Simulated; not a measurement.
# NdEuGe3, a composed functional: a self-consistent calculation at fixed positions

Program: an electronic-structure code (development build), plane waves with its own PAW datasets. The cell is a known structure type with other elements put in, at an estimated volume. It was generated, and needn't be a real material.

## Input

Lengths are in Å, energies in eV and positions fractional. Keys for the starting density, mixing and convergence are left out.

```yaml
crystal:
  lattice:
    - [0.0, 4.442163, 0.0]
    - [4.442163, 0.0, 0.0]
    - [2.221081, 2.221081, -5.500327]
  atoms:
    - { symbol: Nd, position: [0.5691, 0.5691, 0.8618] }
    - { symbol: Eu, position: [0.1845, 0.1845, 0.631] }
    - { symbol: Ge, position: [0.9572, 0.9572, 0.0856] }
    - { symbol: Ge, position: [0.8195, 0.3195, 0.361] }
    - { symbol: Ge, position: [0.3195, 0.8195, 0.361] }
kpoints:
  mp_grid: { grid: [5, 5, 3], shift: [0.0, 0.0, 0.5] }
magnetization:
  spin_polarized: false
scf:
  occupations: { method: fermi_dirac }
  lower_state_search: standard
hamiltonian:
  pseudopotentials: { kind: paw }
  xc: { exchange: r2scan, correlation: pbe }
basis:
  ecutwfc: 500
```

## Result

- Free energy: -29019.9445 eV per cell, -5803.9889 eV per atom (its zero depends on the PAW datasets)
- Energy extrapolated to zero smearing: -29019.7359 eV per cell
- Valence electrons: 73
- k-points at the start of the run: 24
- Spin: not polarised

Electrons near each atom are the smooth valence density's integral over a sphere (radii in Å: Nd 1.40, Eu 1.40, Ge 1.40). The spheres may overlap, only waves up to 11 Å⁻¹ are summed, and the values aren't ionic charges.

| Atom | Electrons |
|---|---|
| Nd 1 | 11.46 |
| Eu 2 | 15.18 |
| Ge 3 | 13.04 |
| Ge 4 | 13.06 |
| Ge 5 | 13.06 |

Long-wave Fourier components of the smooth valence density, as its integral over the cell times exp(-iG·r), in electrons:

| h k l | d, Å | Re | Im |
|---|---|---|---|
| 0 0 1 | 5.500 | -7.77 | -6.74 |
| 0 1 0 | 4.119 | 7.61 | -4.48 |
| 0 1 1 | 4.119 | 7.61 | 4.49 |
| 1 0 0 | 4.119 | 7.61 | -4.48 |
| 1 0 1 | 4.119 | 7.61 | 4.49 |
| 1 1 1 | 3.141 | 6.86 | 0.01 |
| 1 -1 0 | 3.141 | 6.86 | 0.00 |
| 0 1 2 | 2.828 | -3.55 | -15.5 |
| 0 1 -1 | 2.828 | -3.53 | 15.5 |
| 1 0 2 | 2.828 | -3.55 | -15.5 |
| 1 0 -1 | 2.828 | -3.53 | 15.5 |
| 0 0 2 | 2.750 | -0.22 | 7.15 |
| 1 1 0 | 2.728 | 17.4 | -20.1 |
| 1 1 2 | 2.728 | 17.4 | 20.1 |

This state isn't known to be the ground state.
